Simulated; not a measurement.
# SbBr2, PBE: a self-consistent calculation at fixed positions

Program: an electronic-structure code (development build), plane waves with its own PAW datasets. The cell is a known structure type with other elements put in, then strained and with its atoms displaced. It was generated, and needn't be a real material.

## Input

Lengths are in Å, energies in eV and positions fractional. Keys for the starting density, mixing and convergence are left out.

```yaml
crystal:
  lattice:
    - [0.031206, -2.019859, 3.323171]
    - [1.085727, -1.690148, -3.317282]
    - [5.7366, 1.731582, 3.374433]
  atoms:
    - { symbol: Sb, position: [0.017585, 0.002102, 0.999908] }
    - { symbol: Br, position: [0.757616, 0.256812, 0.747847] }
    - { symbol: Br, position: [0.259107, 0.7632, 0.245554] }
kpoints:
  mp_grid: { grid: [5, 6, 3], shift: [0.5, 0.0, 0.0] }
magnetization:
  spin_polarized: false
scf:
  occupations: { method: fermi_dirac }
  lower_state_search: "off"
hamiltonian:
  pseudopotentials: { kind: paw }
  xc: pbe
basis:
  ecutwfc: 420
```

## Result

- Free energy: -12050.3289 eV per cell, -4016.7763 eV per atom (its zero depends on the PAW datasets)
- Energy extrapolated to zero smearing: -12050.2896 eV per cell
- Valence electrons: 29
- k-points at the start of the run: 46
- Spin: not polarised

Electrons near each atom are the smooth valence density's integral over a sphere (radii in Å: Sb 1.40, Br 1.40). The spheres may overlap, only waves up to 11 Å⁻¹ are summed, and the values aren't ionic charges.

| Atom | Electrons |
|---|---|
| Sb 1 | 13.05 |
| Br 2 | 6.11 |
| Br 3 | 6.13 |

Long-wave Fourier components of the smooth valence density, as its integral over the cell times exp(-iG·r), in electrons:

| h k l | d, Å | Re | Im |
|---|---|---|---|
| 0 0 1 | 6.465 | 13.0 | 0.02 |
| 1 -1 1 | 3.325 | 9.34 | -0.91 |
| 1 0 0 | 3.309 | 9.42 | -1.03 |
| 0 1 0 | 3.299 | 9.61 | -0.15 |
| 0 0 2 | 3.232 | 2.89 | -0.26 |
| 1 0 1 | 3.184 | 2.94 | -0.81 |
| 0 1 -1 | 3.178 | 3.00 | 0.39 |
| 1 -1 0 | 3.164 | 2.96 | -0.95 |
| 1 -1 2 | 2.785 | 13.1 | -0.53 |
| 1 0 -1 | 2.754 | 12.9 | -1.25 |
| 0 1 1 | 2.747 | 12.9 | -0.31 |
| 1 0 2 | 2.550 | 7.48 | -0.83 |
| 0 1 -2 | 2.548 | 7.40 | -0.09 |
| 1 -1 -1 | 2.522 | 7.46 | -0.73 |

This state isn't known to be the ground state.
